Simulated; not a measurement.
# K6B2P3, r2SCAN: a self-consistent calculation at fixed positions

Program: an electronic-structure code (development build), plane waves with its own PAW datasets. The cell is a crystal's, with a point defect. It was generated, and needn't be a real material.

## Input

Lengths are in Å, energies in eV and positions fractional. Keys for the starting density, mixing and convergence are left out.

```yaml
crystal:
  lattice:
    - [4.706008, 4.473706, 0.003613]
    - [4.711631, -4.479625, -0.004181]
    - [3.247464, -0.009415, -8.465092]
  atoms:
    - { symbol: K, position: [0.150886, 0.245873, 0.509296] }
    - { symbol: K, position: [0.789663, 0.837005, 0.979672] }
    - { symbol: K, position: [0.856107, 0.768549, 0.473855] }
    - { symbol: K, position: [0.258457, 0.150075, 0.025135] }
    - { symbol: B, position: [0.728308, 0.297808, 0.726207] }
    - { symbol: B, position: [0.260654, 0.69826, 0.22971] }
    - { symbol: K, position: [0.360946, 0.650481, 0.764029] }
    - { symbol: K, position: [0.614633, 0.338171, 0.255862] }
    - { symbol: P, position: [0.570292, 0.189994, 0.629914] }
    - { symbol: P, position: [0.847177, 0.41184, 0.83737] }
    - { symbol: P, position: [0.166501, 0.635697, 0.112899] }
kpoints:
  mp_grid: { grid: [3, 3, 2], shift: [0.5, 0.5, 0.5] }
magnetization:
  spin_polarized: false
scf:
  occupations: { method: fermi_dirac }
  lower_state_search: "off"
hamiltonian:
  pseudopotentials: { kind: paw }
  xc: r2scan
basis:
  ecutwfc: 500
```

## Result

- Free energy: -11846.1889 eV per cell, -1076.9263 eV per atom (its zero depends on the PAW datasets)
- Energy extrapolated to zero smearing: -11846.0970 eV per cell
- Valence electrons: 75
- k-points at the start of the run: 9
- Spin: not polarised

Electrons near each atom are the smooth valence density's integral over a sphere (radii in Å: K 1.40, B 1.15, P 1.39). The spheres may overlap, only waves up to 11 Å⁻¹ are summed, and the values aren't ionic charges.

| Atom | Electrons |
|---|---|
| K 1 | 7.84 |
| K 2 | 7.83 |
| K 3 | 7.82 |
| K 4 | 7.83 |
| B 5 | 3.13 |
| B 6 | 3.12 |
| K 7 | 7.83 |
| K 8 | 7.83 |
| P 9 | 4.68 |
| P 10 | 4.72 |
| P 11 | 5.10 |

Long-wave Fourier components of the smooth valence density, as its integral over the cell times exp(-iG·r), in electrons:

| h k l | d, Å | Re | Im |
|---|---|---|---|
| 0 0 1 | 8.465 | 2.99 | 3.04 |
| 0 1 0 | 6.275 | -5.31 | -2.89 |
| 1 0 0 | 6.272 | 0.11 | 0.25 |
| 0 1 1 | 5.805 | 1.09 | 4.74 |
| 1 0 1 | 5.793 | -3.93 | -4.83 |
| 1 1 1 | 4.640 | 6.27 | -1.26 |
| 1 0 -1 | 4.519 | -1.33 | -1.62 |
| 0 1 -1 | 4.516 | 3.50 | 5.57 |
| 1 -1 0 | 4.477 | 6.86 | -4.91 |
| 1 1 0 | 4.396 | -1.77 | 6.48 |
| 0 0 2 | 4.232 | 6.77 | -1.87 |
| 0 1 2 | 4.020 | 10.7 | -0.74 |
| 1 0 2 | 4.013 | 8.66 | 1.87 |
| 1 -1 -1 | 3.960 | 7.31 | 2.56 |

This state isn't known to be the ground state.
